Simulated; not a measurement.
# Sm9Pt6, BLYP: a self-consistent calculation at fixed positions

Program: an electronic-structure code (development build), plane waves with its own PAW datasets. The cell is a known structure type with other elements put in, at an estimated volume. It was generated, and needn't be a real material.

## Input

Lengths are in Å, energies in eV and positions fractional. Keys for the starting density, mixing and convergence are left out.

```yaml
crystal:
  lattice:
    - [4.346667, 2.509547, 5.503817]
    - [-4.346667, 2.509547, 5.503817]
    - [0.0, -5.019094, 5.503817]
  atoms:
    - { symbol: Sm, position: [0.3341, 0.8368, 0.1063] }
    - { symbol: Sm, position: [0.1063, 0.3341, 0.8368] }
    - { symbol: Sm, position: [0.8368, 0.1063, 0.3341] }
    - { symbol: Sm, position: [0.6659, 0.1632, 0.8937] }
    - { symbol: Sm, position: [0.8937, 0.6659, 0.1632] }
    - { symbol: Sm, position: [0.1632, 0.8937, 0.6659] }
    - { symbol: Sm, position: [0.2962, 0.2962, 0.2962] }
    - { symbol: Sm, position: [0.7038, 0.7038, 0.7038] }
    - { symbol: Pt, position: [0.6635, 0.4557, 0.0893] }
    - { symbol: Pt, position: [0.0893, 0.6635, 0.4557] }
    - { symbol: Pt, position: [0.4557, 0.0893, 0.6635] }
    - { symbol: Pt, position: [0.3365, 0.5443, 0.9107] }
    - { symbol: Pt, position: [0.9107, 0.3365, 0.5443] }
    - { symbol: Pt, position: [0.5443, 0.9107, 0.3365] }
    - { symbol: Sm, position: [0.5, 0.5, 0.5] }
kpoints:
  mp_grid: { grid: [3, 3, 3], shift: [0.5, 0.5, 0.5] }
magnetization:
  spin_polarized: false
scf:
  occupations: { method: fermi_dirac }
  lower_state_search: "off"
hamiltonian:
  pseudopotentials: { kind: paw }
  xc: blyp
basis:
  ecutwfc: 420
```

## Result

- Free energy: -149657.8690 eV per cell, -9977.1913 eV per atom (its zero depends on the PAW datasets)
- Energy extrapolated to zero smearing: -149655.6540 eV per cell
- Valence electrons: 252
- k-points at the start of the run: 6
- Spin: not polarised

Electrons near each atom are the smooth valence density's integral over a sphere (radii in Å: Sm 1.40, Pt 1.40). The spheres may overlap, only waves up to 11 Å⁻¹ are summed, and the values aren't ionic charges.

| Atom | Electrons |
|---|---|
| Sm 1 | 13.80 |
| Sm 2 | 13.80 |
| Sm 3 | 13.80 |
| Sm 4 | 13.80 |
| Sm 5 | 13.80 |
| Sm 6 | 13.80 |
| Sm 7 | 13.87 |
| Sm 8 | 13.87 |
| Pt 9 | 17.12 |
| Pt 10 | 17.12 |
| Pt 11 | 17.12 |
| Pt 12 | 17.12 |
| Pt 13 | 17.12 |
| Pt 14 | 17.12 |
| Sm 15 | 13.90 |

Long-wave Fourier components of the smooth valence density, as its integral over the cell times exp(-iG·r), in electrons:

| h k l | d, Å | Re | Im |
|---|---|---|---|
| 0 0 1 | 6.850 | -20.2 | 0.00 |
| 0 1 0 | 6.850 | -20.2 | 0.00 |
| 1 0 0 | 6.850 | -20.2 | 0.00 |
| 0 1 1 | 5.563 | -2.65 | 0.00 |
| 1 0 1 | 5.563 | -2.65 | 0.00 |
| 1 1 0 | 5.563 | -2.65 | 0.00 |
| 1 1 1 | 5.504 | 17.5 | 0.00 |
| 0 1 -1 | 4.347 | -24.8 | 0.00 |
| 1 0 -1 | 4.347 | -24.8 | 0.00 |
| 1 -1 0 | 4.347 | -24.8 | 0.00 |
| 1 1 -1 | 3.670 | 6.78 | 0.00 |
| 1 -1 1 | 3.670 | 6.78 | 0.00 |
| 1 -1 -1 | 3.670 | 6.78 | 0.00 |
| 1 2 1 | 3.619 | 0.06 | 0.00 |

A later search on this cell and these settings reached a state 1.2 meV per atom lower, so the state above isn't the ground state.
